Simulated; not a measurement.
# BAs, a composed functional: a self-consistent calculation at fixed positions

Program: an electronic-structure code (development build), plane waves with its own PAW datasets. The cell is a known structure type with other elements put in, at an estimated volume, with no exact symmetry. It was generated, and needn't be a real material.

## Input

Lengths are in Å, energies in eV and positions fractional. Keys for the starting density, mixing and convergence are left out.

```yaml
crystal:
  lattice:
    - [0.0550582, 2.41721842, 2.46474752]
    - [2.45659209, 0.02594177, 2.49386496]
    - [2.46338595, 2.45312872, 0.0191479]
  atoms:
    - { symbol: B, position: [0.001328, 0.978915, 0.998054] }
    - { symbol: As, position: [0.544773, 0.472495, 0.511823] }
kpoints:
  mp_grid: { grid: [6, 6, 6], shift: [0.0, 0.0, 0.0] }
magnetization:
  spin_polarized: false
scf:
  occupations: { method: gaussian, width: 0.03 }
  lower_state_search: "off"
hamiltonian:
  pseudopotentials: { kind: paw }
  xc: { exchange: { slater: 0.67, rpbe: 0.33 }, correlation: pbe }
basis:
  ecutwfc: 420
```

## Result

- Free energy: -4925.7750 eV per cell, -2462.8875 eV per atom (its zero depends on the PAW datasets)
- Energy extrapolated to zero smearing: -4925.7747 eV per cell
- Valence electrons: 18
- k-points at the start of the run: 112
- Spin: not polarised

Electrons near each atom are the smooth valence density's integral over a sphere (radii in Å: B 1.15, As 1.40). The spheres may overlap, only waves up to 11 Å⁻¹ are summed, and the values aren't ionic charges.

| Atom | Electrons |
|---|---|
| B 1 | 2.38 |
| As 2 | 13.95 |

Long-wave Fourier components of the smooth valence density, as its integral over the cell times exp(-iG·r), in electrons:

| h k l | d, Å | Re | Im |
|---|---|---|---|
| 1 1 1 | 2.857 | -8.36 | 1.94 |
| 0 0 1 | 2.828 | -8.43 | 0.73 |
| 0 1 0 | 2.816 | -8.31 | -1.50 |
| 1 0 0 | 2.772 | -7.99 | 2.64 |
| 1 1 0 | 2.469 | 9.38 | -0.82 |
| 0 1 1 | 2.432 | 9.25 | 0.95 |
| 1 0 1 | 2.422 | 8.72 | -2.93 |
| 1 2 1 | 1.750 | 6.33 | -0.01 |
| 1 1 2 | 1.738 | 6.05 | -1.52 |
| 0 1 -1 | 1.733 | 6.05 | 1.50 |
| 2 1 1 | 1.725 | 5.60 | -2.68 |
| 1 0 -1 | 1.716 | 6.08 | -1.24 |
| 1 -1 0 | 1.694 | 5.48 | -2.62 |
| 2 2 1 | 1.494 | -4.86 | 1.49 |

This state isn't known to be the ground state.
